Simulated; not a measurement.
# P2Cl2Ba4, PBE: a self-consistent calculation at fixed positions

Program: an electronic-structure code (development build), plane waves with its own PAW datasets. The cell is disordered. It was generated, and needn't be a real material.

## Input

Lengths are in Å, energies in eV and positions fractional. Keys for the starting density, mixing and convergence are left out.

```yaml
crystal:
  lattice:
    - [6.940786, 0.305484, -0.556189]
    - [0.357919, 6.315492, -0.94424]
    - [-1.858267, 0.547997, 7.063314]
  atoms:
    - { symbol: P, position: [0.166696, 0.398456, 0.759799] }
    - { symbol: P, position: [0.500372, 0.325301, 0.046496] }
    - { symbol: Cl, position: [0.482965, 0.073169, 0.751224] }
    - { symbol: Cl, position: [0.405464, 0.689516, 0.900169] }
    - { symbol: Ba, position: [0.667745, 0.474021, 0.630483] }
    - { symbol: Ba, position: [0.97965, 0.412252, 0.25826] }
    - { symbol: Ba, position: [0.011894, 0.933476, 0.596221] }
    - { symbol: Ba, position: [0.422952, 0.957933, 0.297166] }
kpoints:
  mp_grid: { grid: [3, 3, 3], shift: [0.0, 0.5, 0.5] }
magnetization:
  spin_polarized: false
scf:
  occupations: { method: fermi_dirac }
  lower_state_search: "off"
hamiltonian:
  pseudopotentials: { kind: paw }
  xc: pbe
basis:
  ecutwfc: 420
```

## Result

- Free energy: -27471.4528 eV per cell, -3433.9316 eV per atom (its zero depends on the PAW datasets)
- Energy extrapolated to zero smearing: -27471.3287 eV per cell
- Valence electrons: 64
- k-points at the start of the run: 14
- Spin: not polarised

Electrons near each atom are the smooth valence density's integral over a sphere (radii in Å: P 1.39, Cl 1.28, Ba 1.40). The spheres may overlap, only waves up to 11 Å⁻¹ are summed, and the values aren't ionic charges.

| Atom | Electrons |
|---|---|
| P 1 | 4.23 |
| P 2 | 4.17 |
| Cl 3 | 6.21 |
| Cl 4 | 6.25 |
| Ba 5 | 7.35 |
| Ba 6 | 7.35 |
| Ba 7 | 7.36 |
| Ba 8 | 7.36 |

Long-wave Fourier components of the smooth valence density, as its integral over the cell times exp(-iG·r), in electrons:

| h k l | d, Å | Re | Im |
|---|---|---|---|
| 0 0 1 | 6.915 | -5.06 | 7.67 |
| 1 0 0 | 6.562 | -8.53 | -4.12 |
| 0 1 0 | 6.348 | -1.68 | -3.31 |
| 1 0 -1 | 5.771 | -9.21 | -0.61 |
| 0 1 -1 | 4.796 | -3.35 | -0.28 |
| 1 1 0 | 4.780 | -1.91 | -7.58 |
| 0 1 1 | 4.565 | -6.59 | -0.85 |
| 1 1 -1 | 4.550 | 4.86 | -5.19 |
| 1 -1 0 | 4.372 | -7.48 | -4.23 |
| 1 0 1 | 4.143 | -7.65 | -8.81 |
| 1 -1 -1 | 4.037 | -5.06 | -1.43 |
| 1 0 -2 | 3.566 | -6.42 | 8.25 |
| 1 1 1 | 3.513 | -4.52 | 8.47 |
| 0 0 2 | 3.457 | -10.1 | -2.63 |

This state isn't known to be the ground state.
